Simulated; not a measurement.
# TmRu2Ge2, PBE: a self-consistent calculation at fixed positions

Program: an electronic-structure code (development build), plane waves with its own PAW datasets. The cell is strained, with displaced atoms. It was generated, and needn't be a real material.

## Input

Lengths are in Å, energies in eV and positions fractional. Keys for the starting density, mixing and convergence are left out.

```yaml
crystal:
  lattice:
    - [-0.037085, 4.196535, -0.008103]
    - [4.177361, -0.037085, -0.011949]
    - [2.084068, 2.089171, -4.964157]
  atoms:
    - { symbol: Tm, position: [0.969738, 0.021567, 0.000813] }
    - { symbol: Ru, position: [0.752822, 0.251667, 0.498898] }
    - { symbol: Ru, position: [0.244936, 0.768848, 0.47638] }
    - { symbol: Ge, position: [0.377775, 0.41399, 0.22457] }
    - { symbol: Ge, position: [0.585708, 0.602508, 0.746912] }
kpoints:
  mp_grid: { grid: [5, 5, 4], shift: [0.0, 0.5, 0.0] }
magnetization:
  spin_polarized: false
scf:
  occupations: { method: fermi_dirac }
  lower_state_search: "off"
hamiltonian:
  pseudopotentials: { kind: paw }
  xc: pbe
basis:
  ecutwfc: 420
```

## Result

- Free energy: -33261.1338 eV per cell, -6652.2268 eV per atom (its zero depends on the PAW datasets)
- Energy extrapolated to zero smearing: -33260.8989 eV per cell
- Valence electrons: 83
- k-points at the start of the run: 51
- Spin: not polarised

Electrons near each atom are the smooth valence density's integral over a sphere (radii in Å: Tm 1.40, Ru 1.40, Ge 1.40). The spheres may overlap, only waves up to 11 Å⁻¹ are summed, and the values aren't ionic charges.

| Atom | Electrons |
|---|---|
| Tm 1 | 20.86 |
| Ru 2 | 15.36 |
| Ru 3 | 15.38 |
| Ge 4 | 13.52 |
| Ge 5 | 13.52 |

Long-wave Fourier components of the smooth valence density, as its integral over the cell times exp(-iG·r), in electrons:

| h k l | d, Å | Re | Im |
|---|---|---|---|
| 0 0 1 | 4.954 | -5.11 | -2.00 |
| 1 0 1 | 3.869 | 1.10 | 0.16 |
| 1 0 0 | 3.858 | 0.79 | 1.39 |
| 0 1 1 | 3.857 | 4.63 | -3.02 |
| 0 1 0 | 3.841 | 0.79 | -1.56 |
| 1 -1 0 | 2.987 | 14.7 | 6.88 |
| 1 1 1 | 2.934 | 14.9 | 3.21 |
| 1 0 2 | 2.600 | 28.8 | 6.62 |
| 0 1 2 | 2.598 | 25.8 | -0.55 |
| 1 0 -1 | 2.590 | 24.6 | 2.97 |
| 0 1 -1 | 2.583 | 20.9 | -2.81 |
| 1 -1 -1 | 2.559 | 30.0 | 4.52 |
| 1 -1 1 | 2.556 | 31.7 | 7.47 |
| 1 1 2 | 2.532 | 27.0 | 1.42 |

This state isn't known to be the ground state.
